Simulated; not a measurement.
# O2SNd2, r2SCAN: a self-consistent calculation at fixed positions

Program: an electronic-structure code (development build), plane waves with its own PAW datasets. The cell is strained, with displaced atoms. It was generated, and needn't be a real material.

## Input

Lengths are in Å, energies in eV and positions fractional. Keys for the starting density, mixing and convergence are left out.

```yaml
crystal:
  lattice:
    - [3.841587, 0.020084, -0.002265]
    - [-1.9034, 3.365522, 0.023052]
    - [-0.003897, 0.043553, 6.771498]
  atoms:
    - { symbol: O, position: [0.369562, 0.70655, 0.623814] }
    - { symbol: O, position: [0.677906, 0.32533, 0.342702] }
    - { symbol: S, position: [0.95805, 0.958808, 0.000145] }
    - { symbol: Nd, position: [0.324588, 0.672477, 0.30035] }
    - { symbol: Nd, position: [0.650662, 0.300839, 0.711351] }
kpoints:
  mp_grid: { grid: [5, 5, 3], shift: [0.0, 0.5, 0.0] }
magnetization:
  spin_polarized: true
scf:
  occupations: { method: gaussian, width: 0.0908 }
hamiltonian:
  pseudopotentials: { kind: paw }
  xc: r2scan
basis:
  ecutwfc: 500
```

## Result

- Free energy: -16744.3980 eV per cell, -3348.8796 eV per atom (its zero depends on the PAW datasets)
- Energy extrapolated to zero smearing: -16744.3980 eV per cell
- Valence electrons: 46
- k-points at the start of the run: 38
- Spin: collinear
- Total spin moment of the cell: about 6.0 μB

Electrons near each atom are the smooth valence density's integral over a sphere (radii in Å: O 0.95, S 1.32, Nd 1.40). The spheres may overlap, only waves up to 11 Å⁻¹ are summed, and the values aren't ionic charges. The spin moments are the program's own, from other spheres that don't overlap.

| Atom | Electrons | Spin moment, μB |
|---|---|---|
| O 1 | 5.81 | -0.04 |
| O 2 | 5.78 | -0.03 |
| S 3 | 5.42 | -0.05 |
| Nd 4 | 11.72 | 2.81 |
| Nd 5 | 11.63 | 2.83 |

Long-wave Fourier components of the smooth valence density, as its integral over the cell times exp(-iG·r), in electrons:

| h k l | d, Å | Re | Im |
|---|---|---|---|
| 0 0 1 | 6.771 | -8.37 | -0.57 |
| 0 0 2 | 3.385 | -11.3 | 0.61 |
| 0 1 0 | 3.375 | -6.36 | 0.71 |
| 1 0 0 | 3.354 | -10.2 | 1.10 |
| 1 -1 0 | 3.324 | -10.9 | 0.34 |
| 0 1 1 | 3.036 | 11.4 | 1.32 |
| 1 0 1 | 3.012 | 2.92 | -0.07 |
| 0 1 -1 | 3.005 | 1.12 | -2.32 |
| 1 0 -1 | 2.999 | 12.8 | 2.75 |
| 1 -1 -1 | 2.993 | 3.63 | -1.63 |
| 1 -1 1 | 2.975 | 12.4 | -0.66 |
| 0 1 2 | 2.406 | 7.51 | 1.23 |
| 1 0 2 | 2.389 | 4.55 | 0.14 |
| 1 -1 -2 | 2.381 | 4.97 | 1.92 |

This state isn't known to be the ground state. An open f shell has many self-consistent states, and a run often ends in a higher one.
